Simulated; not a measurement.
# GeSiNd3, r2SCAN: a self-consistent calculation at fixed positions

Program: an electronic-structure code (development build), plane waves with its own PAW datasets. The cell is a known structure type with other elements put in, at an estimated volume. It was generated, and needn't be a real material.

## Input

Lengths are in Å, energies in eV and positions fractional. Keys for the starting density, mixing and convergence are left out.

```yaml
crystal:
  lattice:
    - [3.331597, 5.770495, 0.0]
    - [-3.331597, 5.770495, 0.0]
    - [0.0, 0.0, 6.719028]
  atoms:
    - { symbol: Ge, position: [0.3333, 0.3334, 0.4999] }
    - { symbol: Si, position: [0.0, 0.0, 0.3382] }
    - { symbol: Nd, position: [0.0, 0.6601, 0.23403] }
    - { symbol: Nd, position: [0.3399, 0.0, 0.23403] }
    - { symbol: Nd, position: [0.6601, 0.3399, 0.23403] }
kpoints:
  mp_grid: { grid: [3, 3, 3], shift: [0.0, 0.0, 0.0] }
magnetization:
  spin_polarized: false
scf:
  occupations: { method: fermi_dirac }
  lower_state_search: standard
hamiltonian:
  pseudopotentials: { kind: paw }
  xc: r2scan
basis:
  ecutwfc: 500
```

## Result

- Free energy: -26963.5156 eV per cell, -5392.7031 eV per atom (its zero depends on the PAW datasets)
- Energy extrapolated to zero smearing: -26962.9914 eV per cell
- Valence electrons: 60
- k-points at the start of the run: 14
- Spin: not polarised

Electrons near each atom are the smooth valence density's integral over a sphere (radii in Å: Ge 1.40, Si 1.40, Nd 1.40). The spheres may overlap, only waves up to 11 Å⁻¹ are summed, and the values aren't ionic charges.

| Atom | Electrons |
|---|---|
| Ge 1 | 12.85 |
| Si 2 | 4.03 |
| Nd 3 | 11.72 |
| Nd 4 | 11.72 |
| Nd 5 | 11.72 |

Long-wave Fourier components of the smooth valence density, as its integral over the cell times exp(-iG·r), in electrons:

| h k l | d, Å | Re | Im |
|---|---|---|---|
| 0 0 1 | 6.719 | -11.5 | -37.6 |
| 0 1 0 | 5.771 | -3.93 | -10.9 |
| 1 0 0 | 5.771 | -3.92 | -11.0 |
| 1 1 0 | 5.771 | -3.92 | 11.0 |
| 0 1 1 | 4.378 | 4.49 | 8.67 |
| 0 1 -1 | 4.378 | 4.62 | 11.6 |
| 1 0 1 | 4.378 | 4.48 | 8.67 |
| 1 0 -1 | 4.378 | 4.61 | 11.6 |
| 1 1 1 | 4.378 | 4.61 | -11.6 |
| 1 1 -1 | 4.378 | 4.48 | -8.67 |
| 0 0 2 | 3.360 | -13.4 | -3.13 |
| 1 -1 0 | 3.332 | 0.90 | -18.8 |
| 1 2 0 | 3.332 | 0.90 | -18.9 |
| 2 1 0 | 3.332 | 0.90 | 18.8 |

This state isn't known to be the ground state.
